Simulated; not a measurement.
# La2Co2O3Se2, r2SCAN: a self-consistent calculation at fixed positions

Program: an electronic-structure code (development build), plane waves with its own PAW datasets. The cell is a slab in vacuum. It was generated, and needn't be a real material.

## Input

Lengths are in Å, energies in eV and positions fractional. Keys for the starting density, mixing and convergence are left out.

```yaml
crystal:
  lattice:
    - [4.022973, 0.0, 0.0]
    - [0.026835, 4.026774, 0.0]
    - [0.0, 0.0, 24.77817578]
  atoms:
    - { symbol: La, position: [0.787281, 0.794843, 0.39029483] }
    - { symbol: La, position: [0.794967, 0.762741, 0.65695618] }
    - { symbol: Co, position: [0.280863, 0.776477, 0.52217038], spin: 3.0 }
    - { symbol: Co, position: [0.773131, 0.273561, 0.52470093], spin: 3.0 }
    - { symbol: O, position: [0.281318, 0.814241, 0.34416691] }
    - { symbol: O, position: [0.782125, 0.278041, 0.34304382] }
    - { symbol: O, position: [0.790793, 0.792353, 0.5230184] }
    - { symbol: Se, position: [0.297715, 0.283921, 0.45381934] }
    - { symbol: Se, position: [0.297991, 0.291578, 0.59266044] }
kpoints:
  mp_grid: { grid: [5, 5, 1], shift: [0.5, 0.5, 0.0] }
magnetization:
  spin_polarized: true
scf:
  occupations: { method: fermi_dirac, width: 0.0689 }
hamiltonian:
  pseudopotentials: { kind: paw }
  xc: r2scan
efield:
  axis: 3
  dipole_correction: true
basis:
  ecutwfc: 500
```

## Result

- Free energy: -35455.9173 eV per cell, -3939.5464 eV per atom (its zero depends on the PAW datasets)
- Energy extrapolated to zero smearing: -35455.8878 eV per cell
- Valence electrons: 106
- k-points at the start of the run: 13
- Spin: collinear
- Total spin moment of the cell: about 2.2 μB

Electrons near each atom are the smooth valence density's integral over a sphere (radii in Å: La 1.40, Co 1.39, O 0.95, Se 1.40). The spheres may overlap, only waves up to 11 Å⁻¹ are summed, and the values aren't ionic charges. The spin moments are the program's own, from other spheres that don't overlap.

| Atom | Electrons | Spin moment, μB |
|---|---|---|
| La 1 | 8.34 | 0.03 |
| La 2 | 8.10 | -0.42 |
| Co 3 | 16.46 | 2.23 |
| Co 4 | 16.49 | 2.20 |
| O 5 | 5.45 | -0.81 |
| O 6 | 5.44 | -0.82 |
| O 7 | 5.73 | 0.23 |
| Se 8 | 15.16 | 0.10 |
| Se 9 | 15.18 | 0.05 |

Long-wave Fourier components of the smooth valence density, as its integral over the cell times exp(-iG·r), in electrons:

| h k l | d, Å | Re | Im |
|---|---|---|---|
| 0 0 1 | 24.778 | -88.7 | 2.12 |
| 0 0 2 | 12.389 | 50.0 | -5.56 |
| 0 0 3 | 8.259 | -16.6 | 11.0 |
| 0 0 4 | 6.194 | 5.13 | -16.6 |
| 0 0 5 | 4.956 | -11.3 | 18.7 |
| 0 0 6 | 4.130 | 18.9 | -15.4 |
| 0 1 0 | 4.027 | -1.15 | -8.71 |
| 1 0 0 | 4.023 | -3.93 | -7.93 |
| 0 1 1 | 3.975 | 2.94 | 7.38 |
| 0 1 -1 | 3.975 | 0.22 | 12.3 |
| 1 0 1 | 3.971 | 5.62 | 8.82 |
| 1 0 -1 | 3.971 | 2.75 | 9.74 |
| 0 1 2 | 3.830 | -5.71 | -7.69 |
| 0 1 -2 | 3.830 | 1.27 | -14.3 |

This state isn't known to be the ground state.
